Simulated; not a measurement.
# V2Cd2Cu2O8B, revPBE: a self-consistent calculation at fixed positions

Program: an electronic-structure code (development build), plane waves with its own PAW datasets. The cell is a crystal's, with a point defect. It was generated, and needn't be a real material.

## Input

Lengths are in Å, energies in eV and positions fractional. Keys for the starting density, mixing and convergence are left out.

```yaml
crystal:
  lattice:
    - [3.016554, 4.553928, -0.02759]
    - [3.09682, -4.606359, -0.072321]
    - [0.111954, -0.032741, -6.783386]
  atoms:
    - { symbol: V, position: [0.357459, 0.620614, 0.243406] }
    - { symbol: V, position: [0.641508, 0.35357, 0.741915] }
    - { symbol: Cd, position: [0.005519, 0.025823, 0.502816] }
    - { symbol: Cd, position: [0.972818, 0.991748, 0.004081] }
    - { symbol: Cu, position: [0.688826, 0.310038, 0.24375] }
    - { symbol: Cu, position: [0.313894, 0.678008, 0.760059] }
    - { symbol: O, position: [0.703378, 0.752536, 0.252988] }
    - { symbol: O, position: [0.284956, 0.235246, 0.750109] }
    - { symbol: O, position: [0.764924, 0.704987, 0.743556] }
    - { symbol: O, position: [0.229913, 0.287784, 0.253009] }
    - { symbol: O, position: [0.248997, 0.741494, 0.458071] }
    - { symbol: O, position: [0.74274, 0.255869, 0.964744] }
    - { symbol: O, position: [0.73159, 0.233135, 0.536856] }
    - { symbol: O, position: [0.257977, 0.75177, 0.047596] }
    - { symbol: B, position: [0.525257, 0.973983, 0.961968] }
kpoints:
  mp_grid: { grid: [4, 4, 3], shift: [0.5, 0.0, 0.0] }
magnetization:
  spin_polarized: false
scf:
  occupations: { method: fermi_dirac, width: 0.1312 }
  lower_state_search: "off"
hamiltonian:
  pseudopotentials: { kind: paw }
  xc: revpbe
basis:
  ecutwfc: 420
```

## Result

- Free energy: -40313.2514 eV per cell, -2687.5501 eV per atom (its zero depends on the PAW datasets)
- Energy extrapolated to zero smearing: -40313.1128 eV per cell
- Valence electrons: 155
- k-points at the start of the run: 24
- Spin: not polarised

Electrons near each atom are the smooth valence density's integral over a sphere (radii in Å: V 1.40, Cd 1.40, Cu 1.40, O 0.95, B 1.15). The spheres may overlap, only waves up to 11 Å⁻¹ are summed, and the values aren't ionic charges.

| Atom | Electrons |
|---|---|
| V 1 | 14.56 |
| V 2 | 14.21 |
| Cd 3 | 18.63 |
| Cd 4 | 18.70 |
| Cu 5 | 18.43 |
| Cu 6 | 18.43 |
| O 7 | 5.67 |
| O 8 | 5.65 |
| O 9 | 5.62 |
| O 10 | 5.72 |
| O 11 | 5.61 |
| O 12 | 5.84 |
| O 13 | 5.72 |
| O 14 | 5.84 |
| B 15 | 3.23 |

Long-wave Fourier components of the smooth valence density, as its integral over the cell times exp(-iG·r), in electrons:

| h k l | d, Å | Re | Im |
|---|---|---|---|
| 0 0 1 | 6.780 | 3.46 | -0.10 |
| 0 1 0 | 5.123 | 5.98 | -3.05 |
| 1 0 0 | 5.043 | 2.42 | 2.65 |
| 1 -1 0 | 4.580 | 3.34 | 5.96 |
| 0 1 1 | 4.153 | -8.72 | 5.23 |
| 1 0 1 | 4.090 | 6.79 | 1.55 |
| 0 1 -1 | 4.025 | 10.6 | 3.57 |
| 1 0 -1 | 4.005 | -11.7 | 3.31 |
| 1 -1 -1 | 3.812 | -5.18 | 1.70 |
| 1 -1 1 | 3.779 | -0.11 | 0.88 |
| 0 0 2 | 3.390 | -20.6 | -1.71 |
| 1 1 0 | 3.055 | 71.0 | 2.56 |
| 0 1 2 | 2.871 | 48.0 | -0.56 |
| 1 0 2 | 2.842 | 49.2 | 1.51 |

This state isn't known to be the ground state.
